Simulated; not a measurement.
# Cd2SrP2Mg2Si2O6, r2SCAN: a self-consistent calculation at fixed positions

Program: an electronic-structure code (development build), plane waves with its own PAW datasets. The cell is a stack of two films. It was generated, and needn't be a real material.

## Input

Lengths are in Å, energies in eV and positions fractional. Keys for the starting density, mixing and convergence are left out.

```yaml
crystal:
  lattice:
    - [4.638454, 0.006335, -0.010689]
    - [2.324713, 3.961436, -0.083761]
    - [-0.026855, -0.227504, 11.4602]
  atoms:
    - { symbol: Cd, position: [0.545211, 0.354597, 0.520733] }
    - { symbol: Cd, position: [0.85357, 0.714677, 0.358338] }
    - { symbol: Sr, position: [0.230092, 0.030343, 0.164525] }
    - { symbol: P, position: [0.528749, 0.362918, 0.301291] }
    - { symbol: P, position: [0.855524, 0.705431, 0.027549] }
    - { symbol: Mg, position: [0.260767, 0.862896, 0.944678] }
    - { symbol: Mg, position: [0.56337, 0.235641, 0.883509] }
    - { symbol: Si, position: [0.218323, 0.913933, 0.680492] }
    - { symbol: Si, position: [0.904086, 0.550872, 0.709401] }
    - { symbol: O, position: [0.551077, 0.62903, 0.788337] }
    - { symbol: O, position: [0.226059, 0.214791, 0.795439] }
    - { symbol: O, position: [0.943452, 0.865298, 0.808212] }
    - { symbol: O, position: [0.586392, 0.862325, 0.596043] }
    - { symbol: O, position: [0.946099, 0.248144, 0.598643] }
    - { symbol: O, position: [0.184557, 0.602504, 0.593057] }
kpoints:
  mp_grid: { grid: [5, 5, 2], shift: [0.0, 0.0, 0.5] }
magnetization:
  spin_polarized: false
scf:
  occupations: { method: fermi_dirac, width: 0.0906 }
  lower_state_search: "off"
hamiltonian:
  pseudopotentials: { kind: paw }
  xc: r2scan
basis:
  ecutwfc: 500
```

## Result

- Free energy: -30157.0912 eV per cell, -2010.4727 eV per atom (its zero depends on the PAW datasets)
- Energy extrapolated to zero smearing: -30157.0899 eV per cell
- Valence electrons: 124
- k-points at the start of the run: 25
- Spin: not polarised

Electrons near each atom are the smooth valence density's integral over a sphere (radii in Å: Cd 1.40, Sr 1.40, P 1.39, Mg 1.40, Si 1.40, O 0.95). The spheres may overlap, only waves up to 11 Å⁻¹ are summed, and the values aren't ionic charges.

| Atom | Electrons |
|---|---|
| Cd 1 | 20.04 |
| Cd 2 | 18.62 |
| Sr 3 | 8.13 |
| P 4 | 4.52 |
| P 5 | 4.51 |
| Mg 6 | 9.29 |
| Mg 7 | 9.70 |
| Si 8 | 5.51 |
| Si 9 | 5.49 |
| O 10 | 5.91 |
| O 11 | 5.89 |
| O 12 | 5.85 |
| O 13 | 5.77 |
| O 14 | 6.01 |
| O 15 | 6.11 |

Long-wave Fourier components of the smooth valence density, as its integral over the cell times exp(-iG·r), in electrons:

| h k l | d, Å | Re | Im |
|---|---|---|---|
| 0 0 1 | 11.453 | -19.1 | 17.7 |
| 0 0 2 | 5.727 | 6.03 | 11.5 |
| 1 1 0 | 4.006 | 2.25 | 9.76 |
| 1 0 0 | 3.997 | -8.76 | 6.22 |
| 0 1 0 | 3.956 | -3.67 | 6.35 |
| 0 0 3 | 3.818 | -8.11 | 15.6 |
| 1 1 -1 | 3.810 | -0.46 | -25.6 |
| 1 0 1 | 3.793 | 11.9 | -26.5 |
| 0 1 -1 | 3.786 | 11.1 | 3.14 |
| 1 0 -1 | 3.755 | -3.46 | -8.39 |
| 1 1 1 | 3.753 | 3.05 | -0.90 |
| 0 1 1 | 3.694 | 29.6 | 4.73 |
| 1 1 -2 | 3.320 | 30.1 | 15.1 |
| 0 1 -2 | 3.317 | 5.01 | -7.31 |

This state isn't known to be the ground state.
